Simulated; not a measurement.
# Hf2Co2, revPBE: a self-consistent calculation at fixed positions

Program: an electronic-structure code (development build), plane waves with its own PAW datasets. The cell is a known structure type with other elements put in, at an estimated volume. It was generated, and needn't be a real material.

## Input

Lengths are in Å, energies in eV and positions fractional. Keys for the starting density, mixing and convergence are left out.

```yaml
crystal:
  lattice:
    - [3.095357, 0.0, 0.0]
    - [0.0, 6.190714, 0.0]
    - [0.0, 0.0, 3.095357]
  atoms:
    - { symbol: Hf, position: [0.0, 0.0, 0.0] }
    - { symbol: Co, position: [0.5, 0.25, 0.5], spin: 2.93, spin_axis: [-0.30565, 0.25278, -0.91798] }
    - { symbol: Hf, position: [0.0, 0.5, 0.0] }
    - { symbol: Co, position: [0.5, 0.75, 0.5], spin: 2.93, spin_axis: [-0.89487, -0.40559, 0.18627] }
kpoints:
  mp_grid: { grid: [6, 3, 6], shift: [0.0, 0.0, 0.0] }
magnetization:
  noncollinear: true
  spin_orbit: false
scf:
  occupations: { method: fermi_dirac }
hamiltonian:
  pseudopotentials: { kind: paw }
  xc: revpbe
basis:
  ecutwfc: 420
```

## Result

The moments were held by a constraint that the input above leaves out: spin_locking {"lock_directions": true}.

- Free energy: -41721.0215 eV per cell, -10430.2554 eV per atom (its zero depends on the PAW datasets)
- Energy extrapolated to zero smearing: -41720.9727 eV per cell
- Valence electrons: 86
- k-points at the start of the run: 20
- Spin: spinor wavefunctions, with every site's spin moment under 0.01 μB

Electrons near each atom are the smooth valence density's integral over a sphere (radii in Å: Hf 1.40, Co 1.39). The spheres may overlap, only waves up to 11 Å⁻¹ are summed, and the values aren't ionic charges.

| Atom | Electrons |
|---|---|
| Hf 1 | 24.14 |
| Co 2 | 17.06 |
| Hf 3 | 24.14 |
| Co 4 | 17.06 |

Long-wave Fourier components of the smooth valence density, as its integral over the cell times exp(-iG·r), in electrons:

| h k l | d, Å | Re | Im |
|---|---|---|---|
| 0 0 1 | 3.095 | 9.80 | 0.00 |
| 0 2 0 | 3.095 | 9.80 | 0.00 |
| 1 0 0 | 3.095 | 9.80 | 0.00 |
| 0 2 1 | 2.189 | 47.3 | 0.00 |
| 0 2 -1 | 2.189 | 47.3 | 0.00 |
| 1 0 1 | 2.189 | 47.3 | 0.00 |
| 1 0 -1 | 2.189 | 47.3 | 0.00 |
| 1 2 0 | 2.189 | 47.3 | 0.00 |
| 1 -2 0 | 2.189 | 47.3 | 0.00 |
| 1 2 1 | 1.787 | 3.99 | 0.00 |
| 1 2 -1 | 1.787 | 3.99 | 0.00 |
| 1 -2 1 | 1.787 | 3.99 | 0.00 |
| 1 -2 -1 | 1.787 | 3.99 | 0.00 |
| 0 0 2 | 1.548 | 31.3 | 0.00 |
